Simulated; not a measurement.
# OCH4, r2SCAN: a self-consistent calculation at fixed positions

Program: an electronic-structure code (development build), plane waves with its own PAW datasets. The system is an isolated atom, molecule or cluster in a periodic box.

## Input

Lengths are in Å, energies in eV and positions fractional. Keys for the starting density, mixing and convergence are left out.

```yaml
crystal:
  lattice:
    - [12.552023, 0.0, 0.0]
    - [0.0, 12.601188, 0.0]
    - [0.0, 0.0, 12.708587]
  atoms:
    - { symbol: O, position: [0.487205981, 0.419492192, 0.548084635] }
    - { symbol: C, position: [0.500871973, 0.515324241, 0.485154607] }
    - { symbol: H, position: [0.421135318, 0.429646782, 0.584052887] }
    - { symbol: H, position: [0.473923814, 0.580507808, 0.532366443] }
    - { symbol: H, position: [0.578864682, 0.523824341, 0.468923726] }
    - { symbol: H, position: [0.450972507, 0.505851282, 0.415947113] }
kpoints:
  mp_grid: { grid: [1, 1, 1], shift: [0.0, 0.0, 0.0] }
magnetization:
  spin_polarized: false
scf:
  occupations: { method: fermi_dirac }
  lower_state_search: "off"
hamiltonian:
  pseudopotentials: { kind: paw }
  xc: r2scan
basis:
  ecutwfc: 500
```

## Result

- Free energy: -883.6637 eV per cell, -147.2773 eV per atom (its zero depends on the PAW datasets)
- Energy extrapolated to zero smearing: -883.6637 eV per cell
- Valence electrons: 14
- k-points at the start of the run: 1
- Spin: not polarised

Electrons near each atom are the smooth valence density's integral over a sphere (radii in Å: O 0.95, C 1.06, H 0.66). The spheres may overlap, only waves up to 11 Å⁻¹ are summed, and the values aren't ionic charges.

| Atom | Electrons |
|---|---|
| O 1 | 5.96 |
| C 2 | 4.79 |
| H 3 | 1.09 |
| H 4 | 0.92 |
| H 5 | 1.00 |
| H 6 | 0.90 |

Long-wave Fourier components of the smooth valence density, as its integral over the cell times exp(-iG·r), in electrons:

| h k l | d, Å | Re | Im |
|---|---|---|---|
| 0 0 1 | 12.709 | -13.1 | 1.41 |
| 0 1 0 | 12.601 | -12.6 | -2.37 |
| 1 0 0 | 12.552 | -13.4 | -0.81 |
| 0 1 1 | 8.948 | 12.9 | 1.06 |
| 0 1 -1 | 8.948 | 10.8 | 3.26 |
| 1 0 1 | 8.931 | 12.8 | -0.68 |
| 1 0 -1 | 8.931 | 12.3 | 2.08 |
| 1 1 0 | 8.893 | 11.7 | 2.99 |
| 1 -1 0 | 8.893 | 12.4 | -1.62 |
| 1 1 1 | 7.286 | -12.2 | -1.72 |
| 1 1 -1 | 7.286 | -9.76 | -3.67 |
| 1 -1 1 | 7.286 | -10.9 | 2.70 |
| 1 -1 -1 | 7.286 | -12.4 | 0.33 |
| 0 0 2 | 6.354 | 10.7 | -2.53 |

This state isn't known to be the ground state.
